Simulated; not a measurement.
# CuZn3F12K4, LDA +U: a self-consistent calculation at fixed positions

Program: an electronic-structure code (development build), plane waves with its own PAW datasets. The cell is a crystal's, with a point defect. It was generated, and needn't be a real material.

## Input

Lengths are in Å, energies in eV and positions fractional. Keys for the starting density, mixing and convergence are left out.

```yaml
crystal:
  lattice:
    - [4.04249356, 4.04249356, 0.0]
    - [-4.04249356, 4.04249356, 0.0]
    - [0.0, 0.0, 8.08498712]
  atoms:
    - { symbol: Cu, position: [0.0, 0.0, 0.0], spin: 2.0 }
    - { symbol: Zn, position: [0.0, 0.0, 0.5] }
    - { symbol: Zn, position: [0.5, 0.5, 0.0] }
    - { symbol: Zn, position: [0.5, 0.5, 0.5] }
    - { symbol: F, position: [0.260567805, 0.739432195, 0.0] }
    - { symbol: F, position: [0.25, 0.75, 0.5] }
    - { symbol: F, position: [0.739432195, 0.260567805, 0.0] }
    - { symbol: F, position: [0.75, 0.25, 0.5] }
    - { symbol: F, position: [0.260567805, 0.260567805, 0.0] }
    - { symbol: F, position: [0.25, 0.25, 0.5] }
    - { symbol: F, position: [0.739432195, 0.739432195, 0.0] }
    - { symbol: F, position: [0.75, 0.75, 0.5] }
    - { symbol: F, position: [0.0, 0.0, 0.260567805] }
    - { symbol: F, position: [0.0, 0.0, 0.739432195] }
    - { symbol: F, position: [0.5, 0.5, 0.25] }
    - { symbol: F, position: [0.5, 0.5, 0.75] }
    - { symbol: K, position: [0.5, 0.0, 0.25] }
    - { symbol: K, position: [0.5, 0.0, 0.75] }
    - { symbol: K, position: [0.0, 0.5, 0.25] }
    - { symbol: K, position: [0.0, 0.5, 0.75] }
kpoints:
  mp_grid: { grid: [3, 3, 3], shift: [0.5, 0.5, 0.0] }
magnetization:
  spin_polarized: true
scf:
  occupations: { method: fermi_dirac }
hamiltonian:
  pseudopotentials: { kind: paw }
  xc: lda
  hubbard:
    projectors: all-electron-ortho-atomic
    sites: [{ species: Cu, l: d, u_eff: 5.63 }]
basis:
  ecutwfc: 420
total_charge: 1
```

## Result

- Free energy: -31822.7201 eV per cell, -1591.1360 eV per atom (its zero depends on the PAW datasets)
- Energy extrapolated to zero smearing: -31822.6413 eV per cell
- Valence electrons: 174
- k-points at the start of the run: 6
- Spin: collinear
- Total spin moment of the cell: about 1.2 μB

Electrons near each atom are the smooth valence density's integral over a sphere (radii in Å: Cu 1.40, Zn 1.40, F 0.96, K 1.40). The spheres may overlap, only waves up to 11 Å⁻¹ are summed, and the values aren't ionic charges. The spin moments are the program's own, from other spheres that don't overlap.

| Atom | Electrons | Spin moment, μB |
|---|---|---|
| Cu 1 | 18.24 | 0.74 |
| Zn 2 | 11.83 | 0.01 |
| Zn 3 | 12.03 | 0.06 |
| Zn 4 | 11.63 | -0.01 |
| F 5 | 6.67 | 0.05 |
| F 6 | 6.67 | 0.00 |
| F 7 | 6.67 | 0.05 |
| F 8 | 6.67 | 0.00 |
| F 9 | 6.67 | 0.05 |
| F 10 | 6.67 | 0.00 |
| F 11 | 6.67 | 0.05 |
| F 12 | 6.67 | 0.00 |
| F 13 | 6.67 | 0.06 |
| F 14 | 6.67 | 0.06 |
| F 15 | 6.67 | 0.00 |
| F 16 | 6.67 | 0.00 |
| K 17 | 7.85 | 0.00 |
| K 18 | 7.85 | 0.00 |
| K 19 | 7.85 | 0.00 |
| K 20 | 7.85 | 0.00 |

Eigenvalues of the Hubbard occupation matrices (spin up; spin down):

- Cu 1 3d: 0.98 0.99 1.00 1.00 1.00; 0.33 0.93 1.00 1.00 1.00

Long-wave Fourier components of the smooth valence density, as its integral over the cell times exp(-iG·r), in electrons:

| h k l | d, Å | Re | Im |
|---|---|---|---|
| 0 0 1 | 8.085 | 5.94 | 0.00 |
| 0 1 0 | 5.717 | 4.95 | 0.00 |
| 1 0 0 | 5.717 | 4.95 | 0.00 |
| 0 1 1 | 4.668 | 4.06 | 0.00 |
| 0 1 -1 | 4.668 | 4.06 | 0.00 |
| 1 0 1 | 4.668 | 4.06 | 0.00 |
| 1 0 -1 | 4.668 | 4.06 | 0.00 |
| 0 0 2 | 4.043 | 43.8 | 0.00 |
| 1 1 0 | 4.043 | 43.8 | 0.00 |
| 1 -1 0 | 4.043 | 43.8 | 0.00 |
| 1 1 1 | 3.616 | 5.62 | 0.00 |
| 1 1 -1 | 3.616 | 5.62 | 0.00 |
| 1 -1 1 | 3.616 | 5.62 | 0.00 |
| 1 -1 -1 | 3.616 | 5.62 | 0.00 |

This state isn't known to be the ground state.
